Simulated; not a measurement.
# Y2Nb2O8, a composed functional: a self-consistent calculation at fixed positions

Program: an electronic-structure code (development build), plane waves with its own PAW datasets. The cell is strained, with displaced atoms. It was generated, and needn't be a real material.

## Input

Lengths are in Å, energies in eV and positions fractional. Keys for the starting density, mixing and convergence are left out.

```yaml
crystal:
  lattice:
    - [-0.070705, 5.536083, 3.532499]
    - [3.736278, 0.019516, 3.592406]
    - [4.009792, 0.072306, -3.549074]
  atoms:
    - { symbol: "Y", position: [0.750177, 0.626571, 0.126389] }
    - { symbol: "Y", position: [0.240377, 0.378356, 0.858064] }
    - { symbol: Nb, position: [0.709263, 0.144974, 0.606917] }
    - { symbol: Nb, position: [0.289947, 0.850143, 0.39456] }
    - { symbol: O, position: [0.559809, 0.422754, 0.771975] }
    - { symbol: O, position: [0.566416, 0.004907, 0.281012] }
    - { symbol: O, position: [0.428272, 0.560501, 0.206651] }
    - { symbol: O, position: [0.432832, 0.001779, 0.710433] }
    - { symbol: O, position: [0.92716, 0.264255, 0.557586] }
    - { symbol: O, position: [0.91775, 0.803538, 0.866324] }
    - { symbol: O, position: [0.080362, 0.712218, 0.448983] }
    - { symbol: O, position: [0.088817, 0.211066, 0.13317] }
kpoints:
  mp_grid: { grid: [3, 4, 4], shift: [0.5, 0.5, 0.5] }
magnetization:
  spin_polarized: false
scf:
  occupations: { method: fermi_dirac }
  lower_state_search: "off"
hamiltonian:
  pseudopotentials: { kind: paw }
  xc: { exchange: b88, correlation: pbe }
basis:
  ecutwfc: 420
```

## Result

- Free energy: -21425.9002 eV per cell, -1785.4917 eV per atom (its zero depends on the PAW datasets)
- Energy extrapolated to zero smearing: -21425.9002 eV per cell
- Valence electrons: 96
- k-points at the start of the run: 24
- Spin: not polarised

Electrons near each atom are the smooth valence density's integral over a sphere (radii in Å: Y 1.40, Nb 1.40, O 0.95). The spheres may overlap, only waves up to 11 Å⁻¹ are summed, and the values aren't ionic charges.

| Atom | Electrons |
|---|---|
| Y 1 | 8.81 |
| Y 2 | 8.91 |
| Nb 3 | 12.23 |
| Nb 4 | 11.89 |
| O 5 | 5.78 |
| O 6 | 5.73 |
| O 7 | 5.72 |
| O 8 | 5.74 |
| O 9 | 5.76 |
| O 10 | 5.76 |
| O 11 | 5.76 |
| O 12 | 5.72 |

Long-wave Fourier components of the smooth valence density, as the integral over the cell of the density times exp(-iG·r), in electrons:

| h k l | d, Å | Re | Im |
|---|---|---|---|
| 1 0 0 | 5.561 | -5.52 | -0.86 |
| 0 0 1 | 4.861 | -7.86 | 0.88 |
| 1 0 -1 | 4.762 | 7.02 | 0.05 |
| 1 1 0 | 4.695 | 2.30 | 1.59 |
| 0 1 0 | 4.676 | 2.84 | -0.72 |
| 0 1 1 | 3.870 | 0.62 | 0.81 |
| 1 1 -1 | 3.571 | -0.06 | -0.70 |
| 1 1 1 | 3.212 | -25.7 | -0.03 |
| 1 -1 -1 | 3.143 | 24.7 | -0.28 |
| 1 0 1 | 3.083 | -4.42 | 0.62 |
| 0 1 -1 | 3.024 | -24.2 | 0.06 |
| 2 1 0 | 3.020 | -7.28 | -0.34 |
| 2 0 -1 | 3.008 | 4.18 | -0.48 |
| 1 -1 0 | 3.004 | -6.12 | 0.95 |

This state isn't known to be the ground state.
